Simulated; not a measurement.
# P2ZrH2O6, r2SCAN: a self-consistent calculation at fixed positions

Program: an electronic-structure code (development build), plane waves with its own PAW datasets. The cell is a known structure type with other elements put in, at an estimated volume, with no exact symmetry. It was generated, and needn't be a real material.

## Input

Lengths are in Å, energies in eV and positions fractional. Keys for the starting density, mixing and convergence are left out.

```yaml
crystal:
  lattice:
    - [5.16894408, 0.04895942, -0.01812401]
    - [-2.54207224, 4.47900214, 0.01810327]
    - [-0.0186632, 0.01075018, 5.23239047]
  atoms:
    - { symbol: P, position: [0.335857, 0.671701, 0.299099] }
    - { symbol: P, position: [0.65419, 0.330025, 0.70125] }
    - { symbol: Zr, position: [0.000387, 0.002289, 0.004228] }
    - { symbol: H, position: [0.33448, 0.669393, 0.549086] }
    - { symbol: H, position: [0.669368, 0.333503, 0.444763] }
    - { symbol: O, position: [0.182675, 0.819055, 0.219985] }
    - { symbol: O, position: [0.179651, 0.360216, 0.210941] }
    - { symbol: O, position: [0.636116, 0.823227, 0.212673] }
    - { symbol: O, position: [0.825327, 0.188198, 0.783285] }
    - { symbol: O, position: [0.814618, 0.634118, 0.785247] }
    - { symbol: O, position: [0.357177, 0.181791, 0.78616] }
kpoints:
  mp_grid: { grid: [4, 4, 4], shift: [0.5, 0.0, 0.5] }
magnetization:
  spin_polarized: false
scf:
  occupations: { method: fermi_dirac }
hamiltonian:
  pseudopotentials: { kind: paw }
  xc: r2scan
basis:
  ecutwfc: 500
```

## Result

- Free energy: -9164.0637 eV per cell, -833.0967 eV per atom (its zero depends on the PAW datasets)
- Energy extrapolated to zero smearing: -9164.0637 eV per cell
- Valence electrons: 60
- k-points at the start of the run: 32
- Spin: not polarised

Electrons near each atom are the smooth valence density's integral over a sphere (radii in Å: P 1.39, Zr 1.40, H 0.66, O 0.95). The spheres may overlap, only waves up to 11 Å⁻¹ are summed, and the values aren't ionic charges.

| Atom | Electrons |
|---|---|
| P 1 | 10.54 |
| P 2 | 10.46 |
| Zr 3 | 10.90 |
| H 4 | 0.88 |
| H 5 | 0.85 |
| O 6 | 6.19 |
| O 7 | 6.09 |
| O 8 | 6.14 |
| O 9 | 6.11 |
| O 10 | 6.11 |
| O 11 | 6.15 |

Long-wave Fourier components of the smooth valence density, as the integral over the cell of the density times exp(-iG·r), in electrons:

| h k l | d, Å | Re | Im |
|---|---|---|---|
| 0 0 1 | 5.232 | 12.5 | -0.23 |
| 1 0 0 | 4.519 | 6.51 | -0.26 |
| 0 1 0 | 4.503 | 6.54 | -0.39 |
| 1 -1 0 | 4.446 | 6.58 | 0.20 |
| 1 0 -1 | 3.427 | 21.2 | 0.03 |
| 0 1 1 | 3.420 | 21.2 | -1.01 |
| 1 0 1 | 3.413 | -4.43 | -0.05 |
| 0 1 -1 | 3.406 | -4.88 | 0.35 |
| 1 -1 -1 | 3.402 | -4.28 | 0.01 |
| 1 -1 1 | 3.375 | 21.2 | 0.66 |
| 1 1 0 | 2.617 | 0.74 | -0.79 |
| 0 0 2 | 2.616 | -18.0 | -0.29 |
| 2 -1 0 | 2.584 | 0.62 | 0.10 |
| 1 -2 0 | 2.575 | 0.72 | 0.66 |

This state isn't known to be the ground state.
